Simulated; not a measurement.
# NbO8P2K, r2SCAN: a self-consistent calculation at fixed positions

Program: an electronic-structure code (development build), plane waves with its own PAW datasets. The cell is a known structure type with other elements put in, at an estimated volume. It was generated, and needn't be a real material.

## Input

Lengths are in Å, energies in eV and positions fractional. Keys for the starting density, mixing and convergence are left out.

```yaml
crystal:
  lattice:
    - [4.298339, 2.588705, 0.0]
    - [4.298339, -2.588705, 0.0]
    - [0.490023, 0.0, -8.737379]
  atoms:
    - { symbol: Nb, position: [0.0, 0.0, 0.5] }
    - { symbol: O, position: [0.7888, 0.7888, 0.5811] }
    - { symbol: O, position: [0.2112, 0.2112, 0.4189] }
    - { symbol: O, position: [0.6787, 0.6787, 0.851] }
    - { symbol: O, position: [0.3213, 0.3213, 0.149] }
    - { symbol: O, position: [0.3119, 0.7859, 0.6478] }
    - { symbol: O, position: [0.2141, 0.6881, 0.3522] }
    - { symbol: O, position: [0.6881, 0.2141, 0.3522] }
    - { symbol: O, position: [0.7859, 0.3119, 0.6478] }
    - { symbol: P, position: [0.6436, 0.6436, 0.6925] }
    - { symbol: P, position: [0.3564, 0.3564, 0.3075] }
    - { symbol: K, position: [0.0, 0.0, 0.0] }
kpoints:
  mp_grid: { grid: [4, 4, 2], shift: [0.5, 0.5, 0.0] }
magnetization:
  spin_polarized: false
scf:
  occupations: { method: fermi_dirac, width: 0.1364 }
  lower_state_search: "off"
hamiltonian:
  pseudopotentials: { kind: paw }
  xc: r2scan
basis:
  ecutwfc: 500
```

## Result

- Free energy: -12183.0460 eV per cell, -1015.2538 eV per atom (its zero depends on the PAW datasets)
- Energy extrapolated to zero smearing: -12183.0460 eV per cell
- Valence electrons: 80
- k-points at the start of the run: 12
- Spin: not polarised

Electrons near each atom are the smooth valence density's integral over a sphere (radii in Å: Nb 1.40, O 0.95, P 1.39, K 1.40). The spheres may overlap, only waves up to 11 Å⁻¹ are summed, and the values aren't ionic charges.

| Atom | Electrons |
|---|---|
| Nb 1 | 12.25 |
| O 2 | 6.02 |
| O 3 | 6.02 |
| O 4 | 5.98 |
| O 5 | 5.98 |
| O 6 | 6.01 |
| O 7 | 6.01 |
| O 8 | 6.01 |
| O 9 | 6.01 |
| P 10 | 10.32 |
| P 11 | 10.32 |
| K 12 | 7.77 |

Long-wave Fourier components of the smooth valence density, as the integral over the cell of the density times exp(-iG·r), in electrons:

| h k l | d, Å | Re | Im |
|---|---|---|---|
| 0 0 1 | 8.737 | -23.7 | 0.00 |
| 0 1 0 | 4.433 | 8.33 | 0.00 |
| 1 0 0 | 4.433 | 8.33 | 0.00 |
| 0 0 2 | 4.369 | 7.73 | 0.00 |
| 1 1 0 | 4.292 | 15.2 | 0.00 |
| 0 1 1 | 4.000 | -21.6 | 0.00 |
| 1 0 1 | 4.000 | -21.6 | 0.00 |
| 1 1 1 | 3.940 | 10.2 | 0.00 |
| 0 1 -1 | 3.908 | 11.3 | 0.00 |
| 1 0 -1 | 3.908 | 11.3 | 0.00 |
| 1 1 -1 | 3.769 | -25.1 | 0.00 |
| 0 1 2 | 3.158 | 18.1 | 0.00 |
| 1 0 2 | 3.158 | 18.1 | 0.00 |
| 1 1 2 | 3.151 | 4.22 | 0.00 |

This state isn't known to be the ground state.
